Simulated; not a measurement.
# BaF6Cr, PBE +U: a self-consistent calculation at fixed positions

Program: an electronic-structure code (development build), plane waves with its own PAW datasets. The cell is strained, with displaced atoms. It was generated, and needn't be a real material.

## Input

Lengths are in Å, energies in eV and positions fractional. Keys for the starting density, mixing and convergence are left out.

```yaml
crystal:
  lattice:
    - [3.6425, 2.060997, 2.392466]
    - [-3.801646, 2.260558, 2.460124]
    - [0.093251, -4.294305, 2.402064]
  atoms:
    - { symbol: Ba, position: [0.505375, 0.488258, 0.499795] }
    - { symbol: F, position: [0.258749, 0.894744, 0.262825] }
    - { symbol: F, position: [0.248586, 0.255666, 0.89616] }
    - { symbol: F, position: [0.899913, 0.25666, 0.25645] }
    - { symbol: F, position: [0.738609, 0.093194, 0.735739] }
    - { symbol: F, position: [0.089051, 0.730486, 0.733069] }
    - { symbol: F, position: [0.736676, 0.747439, 0.112713] }
    - { symbol: Cr, position: [0.007199, 0.990472, 0.995079] }
kpoints:
  mp_grid: { grid: [4, 4, 4], shift: [0.0, 0.5, 0.5] }
magnetization:
  spin_polarized: true
scf:
  occupations: { method: fermi_dirac }
hamiltonian:
  pseudopotentials: { kind: paw }
  xc: pbe
  hubbard:
    projectors: all-electron-ortho-atomic
    sites:
      - { species: Cr, l: d, u_eff: 4.19 }
      - { species: F, l: p, u_eff: 0.0 }
    v: [{ species: [Cr, F], l: [d, p], v: 0.94, r_cut: 2.161 }]
basis:
  ecutwfc: 420
```

## Result

- Free energy: -14183.1750 eV per cell, -1772.8969 eV per atom (its zero depends on the PAW datasets)
- Energy extrapolated to zero smearing: -14183.1750 eV per cell
- Valence electrons: 66
- k-points at the start of the run: 32
- Spin: collinear
- Total spin moment of the cell: about 2.0 μB

Electrons near each atom are the smooth valence density's integral over a sphere (radii in Å: Ba 1.40, F 0.96, Cr 1.40). The spheres may overlap, only waves up to 11 Å⁻¹ are summed, and the values aren't ionic charges. The spin moments are the program's own, from other spheres that don't overlap.

| Atom | Electrons | Spin moment, μB |
|---|---|---|
| Ba 1 | 7.29 | 0.00 |
| F 2 | 6.71 | 0.01 |
| F 3 | 6.71 | 0.00 |
| F 4 | 6.71 | -0.01 |
| F 5 | 6.70 | 0.01 |
| F 6 | 6.72 | 0.00 |
| F 7 | 6.70 | -0.01 |
| Cr 8 | 14.87 | 1.60 |

Long-wave Fourier components of the smooth valence density, as its integral over the cell times exp(-iG·r), in electrons:

| h k l | d, Å | Re | Im |
|---|---|---|---|
| 0 1 0 | 4.928 | 14.3 | 0.56 |
| 0 0 1 | 4.803 | 13.1 | 0.00 |
| 1 0 0 | 4.728 | 14.5 | 0.09 |
| 0 1 -1 | 3.811 | 11.5 | 0.34 |
| 1 -1 0 | 3.718 | 11.7 | -0.60 |
| 1 0 -1 | 3.638 | 11.4 | -1.45 |
| 1 1 0 | 3.170 | 13.4 | 0.56 |
| 0 1 1 | 3.159 | 14.6 | 0.33 |
| 1 0 1 | 3.152 | 14.2 | 0.09 |
| 1 -1 1 | 2.981 | 15.3 | 0.36 |
| 1 1 -1 | 2.954 | 15.4 | -0.07 |
| 1 -1 -1 | 2.901 | 14.8 | -0.18 |
| 0 2 0 | 2.464 | -5.96 | 0.93 |
| 1 1 1 | 2.418 | -19.2 | -1.16 |

This state isn't known to be the ground state.
